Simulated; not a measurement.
# ZrGaNi2, a composed functional: a self-consistent calculation at fixed positions

Program: an electronic-structure code (development build), plane waves with its own PAW datasets. The cell is strained, with displaced atoms. It was generated, and needn't be a real material.

## Input

Lengths are in Å, energies in eV and positions fractional. Keys for the starting density, mixing and convergence are left out.

```yaml
crystal:
  lattice:
    - [0.091856, 3.12046, 3.232494]
    - [3.053775, 0.216315, 3.108035]
    - [3.12563, 3.067856, 0.14446]
  atoms:
    - { symbol: Zr, position: [0.504829, 0.482688, 0.49223], spin: 0.0 }
    - { symbol: Ga, position: [0.011569, 0.024147, 0.987724], spin: 0.0 }
    - { symbol: Ni, position: [0.235389, 0.243672, 0.291287], spin: 2.0 }
    - { symbol: Ni, position: [0.761027, 0.722602, 0.76001], spin: 2.0 }
kpoints:
  mp_grid: { grid: [5, 5, 5], shift: [0, 0, 0] }
magnetization:
  spin_polarized: true
scf:
  occupations: { method: fermi_dirac, width: 0.0338 }
hamiltonian:
  pseudopotentials: { kind: paw }
  xc:
    exchange: pbe
    correlation: pbe
    exx: [{ coeff: 0.152, omega: 0.554 }, { coeff: 0.113 }]
basis:
  ecutwfc: 420
```

## Result

- Free energy: -19647.2640 eV per cell, -4911.8160 eV per atom (its zero depends on the PAW datasets)
- Energy extrapolated to zero smearing: -19647.2635 eV per cell
- Valence electrons: 61
- k-points at the start of the run: 63
- Spin: collinear
- Total spin moment of the cell: about 0.6 μB

Electrons near each atom are the smooth valence density's integral over a sphere (radii in Å: Zr 1.40, Ga 1.40, Ni 1.38). The spheres may overlap, only waves up to 11 Å⁻¹ are summed, and the values aren't ionic charges. The spin moments are the program's own, from other spheres that don't overlap.

| Atom | Electrons | Spin moment, μB |
|---|---|---|
| Zr 1 | 10.23 | 0.04 |
| Ga 2 | 12.34 | 0.01 |
| Ni 3 | 17.89 | 0.26 |
| Ni 4 | 17.96 | 0.18 |

Long-wave Fourier components of the smooth valence density, as the integral over the cell of the density times exp(-iG·r), in electrons:

| h k l | d, Å | Re | Im |
|---|---|---|---|
| 1 1 1 | 3.686 | 5.24 | -2.53 |
| 1 0 0 | 3.539 | 5.22 | -0.47 |
| 0 0 1 | 3.461 | 0.07 | 0.88 |
| 0 1 0 | 3.350 | 1.02 | -2.38 |
| 1 1 0 | 3.089 | -12.4 | -4.85 |
| 0 1 1 | 3.040 | -12.1 | 1.77 |
| 1 0 1 | 2.974 | -12.1 | 4.25 |
| 2 1 1 | 2.243 | 34.1 | -2.03 |
| 1 1 2 | 2.186 | 32.7 | -4.40 |
| 1 2 1 | 2.170 | 32.6 | 0.05 |
| 1 0 -1 | 2.164 | 32.5 | 2.40 |
| 1 -1 0 | 2.071 | 31.6 | -1.92 |
| 0 1 -1 | 2.054 | 30.8 | 4.27 |
| 2 2 1 | 1.913 | 2.04 | -3.11 |

This state isn't known to be the ground state.
